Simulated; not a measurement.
# EuKS2, PBE: a self-consistent calculation at fixed positions

Program: an electronic-structure code (development build), plane waves with its own PAW datasets. The cell matches entry 2105800 of the Crystallography Open Database, at 1.025 times its volume per atom.

## Input

Lengths are in Å, energies in eV and positions fractional. Keys for the starting density, mixing and convergence are left out.

```yaml
crystal:
  lattice:
    - [4.132179, 0.0, 0.0]
    - [-2.06609, 3.578574, 0.0]
    - [-2.06609, 1.192858, 7.334218]
  atoms:
    - { symbol: Eu, position: [0.5, 0.5, 0.5] }
    - { symbol: K, position: [0.0, 0.0, 0.0] }
    - { symbol: S, position: [0.23536, 0.76464, 0.70608] }
    - { symbol: S, position: [0.76464, 0.23536, 0.29392] }
kpoints:
  mp_grid: { grid: [5, 5, 3], shift: [0.5, 0.5, 0.0] }
magnetization:
  spin_polarized: false
scf:
  occupations: { method: fermi_dirac }
  lower_state_search: "off"
hamiltonian:
  pseudopotentials: { kind: paw }
  xc: pbe
basis:
  ecutwfc: 420
```

## Result

- Free energy: -12108.9089 eV per cell, -3027.2272 eV per atom (its zero depends on the PAW datasets)
- Energy extrapolated to zero smearing: -12108.4984 eV per cell
- Valence electrons: 38
- k-points at the start of the run: 24
- Spin: not polarised

Electrons near each atom are the smooth valence density's integral over a sphere (radii in Å: Eu 1.40, K 1.40, S 1.32). The spheres may overlap, only waves up to 11 Å⁻¹ are summed, and the values aren't ionic charges.

| Atom | Electrons |
|---|---|
| Eu 1 | 14.69 |
| K 2 | 7.85 |
| S 3 | 5.34 |
| S 4 | 5.34 |

Long-wave Fourier components of the smooth valence density, as its integral over the cell times exp(-iG·r), in electrons:

| h k l | d, Å | Re | Im |
|---|---|---|---|
| 0 0 1 | 7.334 | -10.1 | 0.00 |
| 0 0 2 | 3.667 | 11.0 | 0.00 |
| 0 1 0 | 3.532 | -4.47 | 0.00 |
| 1 0 0 | 3.532 | -4.47 | 0.00 |
| 1 -1 -1 | 3.532 | -4.47 | 0.00 |
| 0 1 1 | 3.403 | 9.81 | 0.00 |
| 1 0 -1 | 3.403 | 9.81 | 0.00 |
| 1 -1 0 | 3.403 | 9.81 | 0.00 |
| 0 1 -1 | 3.000 | 19.7 | 0.00 |
| 1 0 1 | 3.000 | 19.7 | 0.00 |
| 1 -1 -2 | 3.000 | 19.7 | 0.00 |
| 0 1 2 | 2.776 | -2.18 | 0.00 |
| 1 0 -2 | 2.776 | -2.18 | 0.00 |
| 1 -1 1 | 2.776 | -2.18 | 0.00 |

This state isn't known to be the ground state.
